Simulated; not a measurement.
# Li2Mg2Ta6, a composed functional: a self-consistent calculation at fixed positions

Program: an electronic-structure code (development build), plane waves with its own PAW datasets. The cell is a known structure type with other elements put in, at an estimated volume. It was generated, and needn't be a real material.

## Input

Lengths are in Å, energies in eV and positions fractional. Keys for the starting density, mixing and convergence are left out.

```yaml
crystal:
  lattice:
    - [2.337753, -5.24453, 0.0]
    - [0.0, 3.14329, -4.805201]
    - [7.051675, 0.0, 0.0]
  atoms:
    - { symbol: Li, position: [0.0, 0.0, 0.0] }
    - { symbol: Li, position: [0.0, 0.5, 0.5] }
    - { symbol: Mg, position: [0.5, 0.75, 0.75] }
    - { symbol: Mg, position: [0.5, 0.25, 0.25] }
    - { symbol: Ta, position: [0.986, 0.75, 0.75] }
    - { symbol: Ta, position: [0.5, 0.236, 0.75] }
    - { symbol: Ta, position: [0.014, 0.264, 0.75] }
    - { symbol: Ta, position: [0.014, 0.25, 0.25] }
    - { symbol: Ta, position: [0.5, 0.764, 0.25] }
    - { symbol: Ta, position: [0.986, 0.736, 0.25] }
kpoints:
  mp_grid: { grid: [4, 4, 3], shift: [0.0, 0.0, 0.0] }
magnetization:
  spin_polarized: false
scf:
  occupations: { method: methfessel_paxton, width: 0.0292 }
  lower_state_search: "off"
hamiltonian:
  pseudopotentials: { kind: paw }
  xc: { exchange: r2scan, correlation: pbe }
basis:
  ecutwfc: 500
```

## Result

- Free energy: -63901.5251 eV per cell, -6390.1525 eV per atom (its zero depends on the PAW datasets)
- Energy extrapolated to zero smearing: -63901.5252 eV per cell
- Valence electrons: 104
- k-points at the start of the run: 17
- Spin: not polarised

Electrons near each atom are the smooth valence density's integral over a sphere (radii in Å: Li 1.40, Mg 1.40, Ta 1.40). The spheres may overlap, only waves up to 11 Å⁻¹ are summed, and the values aren't ionic charges.

| Atom | Electrons |
|---|---|
| Li 1 | 4.83 |
| Li 2 | 4.83 |
| Mg 3 | 9.17 |
| Mg 4 | 9.17 |
| Ta 5 | 11.20 |
| Ta 6 | 11.20 |
| Ta 7 | 11.20 |
| Ta 8 | 11.20 |
| Ta 9 | 11.20 |
| Ta 10 | 11.20 |

Long-wave Fourier components of the smooth valence density, as its integral over the cell times exp(-iG·r), in electrons:

| h k l | d, Å | Re | Im |
|---|---|---|---|
| 0 1 1 | 4.389 | 6.58 | 0.00 |
| 1 -1 1 | 4.389 | 6.58 | 0.00 |
| 1 0 0 | 4.389 | 6.59 | 0.00 |
| 1 0 2 | 3.403 | 4.45 | 0.00 |
| 0 1 -1 | 3.403 | 4.45 | 0.00 |
| 1 -1 -1 | 3.403 | 4.45 | 0.00 |
| 0 0 2 | 3.112 | -51.6 | 0.00 |
| 1 1 1 | 2.871 | 5.42 | 0.00 |
| 1 -2 0 | 2.871 | 5.42 | 0.00 |
| 2 -1 1 | 2.871 | 5.42 | 0.00 |
| 1 1 2 | 2.607 | 3.68 | 0.00 |
| 1 1 0 | 2.607 | -3.69 | 0.00 |
| 1 -2 1 | 2.607 | 3.69 | 0.00 |
| 1 -2 -1 | 2.607 | -3.69 | 0.00 |

This state isn't known to be the ground state.
